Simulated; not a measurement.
# F6NaYCs2, BLYP: a self-consistent calculation at fixed positions

Program: an electronic-structure code (development build), plane waves with its own PAW datasets. The cell is a known structure type with other elements put in, at an estimated volume, with no exact symmetry. It was generated, and needn't be a real material.

## Input

Lengths are in Å, energies in eV and positions fractional. Keys for the starting density, mixing and convergence are left out.

```yaml
crystal:
  lattice:
    - [-0.06160509, 4.68289965, 4.62945927]
    - [4.60139534, -0.07403045, 4.64188462]
    - [4.54498994, 4.6389196, -0.01762403]
  atoms:
    - { symbol: F, position: [0.744324, 0.23219, 0.252234] }
    - { symbol: F, position: [0.216018, 0.760015, 0.269516] }
    - { symbol: F, position: [0.228344, 0.752065, 0.759324] }
    - { symbol: F, position: [0.810494, 0.251832, 0.705297] }
    - { symbol: F, position: [0.223227, 0.226584, 0.793212] }
    - { symbol: F, position: [0.720505, 0.729851, 0.290337] }
    - { symbol: Na, position: [0.476325, 0.501426, 0.495129] }
    - { symbol: "Y", position: [0.992971, 0.040548, 0.980722] }
    - { symbol: Cs, position: [0.244297, 0.250007, 0.265179] }
    - { symbol: Cs, position: [0.721712, 0.742926, 0.760116] }
kpoints:
  mp_grid: { grid: [4, 4, 4], shift: [0.0, 0.5, 0.5] }
magnetization:
  spin_polarized: false
scf:
  occupations: { method: fermi_dirac }
  lower_state_search: "off"
hamiltonian:
  pseudopotentials: { kind: paw }
  xc: blyp
basis:
  ecutwfc: 420
```

## Result

- Free energy: -21610.7399 eV per cell, -2161.0740 eV per atom (its zero depends on the PAW datasets)
- Energy extrapolated to zero smearing: -21610.7399 eV per cell
- Valence electrons: 80
- k-points at the start of the run: 32
- Spin: not polarised

Electrons near each atom are the smooth valence density's integral over a sphere (radii in Å: F 0.96, Na 1.40, Y 1.40, Cs 1.40). The spheres may overlap, only waves up to 11 Å⁻¹ are summed, and the values aren't ionic charges.

| Atom | Electrons |
|---|---|
| F 1 | 6.71 |
| F 2 | 6.68 |
| F 3 | 6.68 |
| F 4 | 6.70 |
| F 5 | 6.76 |
| F 6 | 6.66 |
| Na 7 | 8.35 |
| Y 8 | 9.08 |
| Cs 9 | 6.69 |
| Cs 10 | 6.68 |

Long-wave Fourier components of the smooth valence density, as its integral over the cell times exp(-iG·r), in electrons:

| h k l | d, Å | Re | Im |
|---|---|---|---|
| 0 1 0 | 5.422 | 0.96 | -1.69 |
| 1 0 0 | 5.403 | 3.86 | -1.16 |
| 0 0 1 | 5.335 | -2.37 | 0.35 |
| 1 1 1 | 5.308 | 2.82 | -1.84 |
| 1 0 1 | 4.697 | 17.0 | 1.89 |
| 1 1 0 | 4.644 | 17.1 | -5.69 |
| 0 1 1 | 4.603 | 16.7 | -1.48 |
| 1 -1 0 | 3.330 | 8.63 | 3.98 |
| 0 1 -1 | 3.313 | 8.91 | -3.92 |
| 2 1 1 | 3.292 | 8.59 | 3.84 |
| 1 0 -1 | 3.271 | 7.56 | -6.37 |
| 1 2 1 | 3.267 | 7.91 | -5.17 |
| 1 1 2 | 3.247 | 7.65 | -2.24 |
| 1 -1 1 | 2.849 | -2.26 | 0.70 |

This state isn't known to be the ground state.
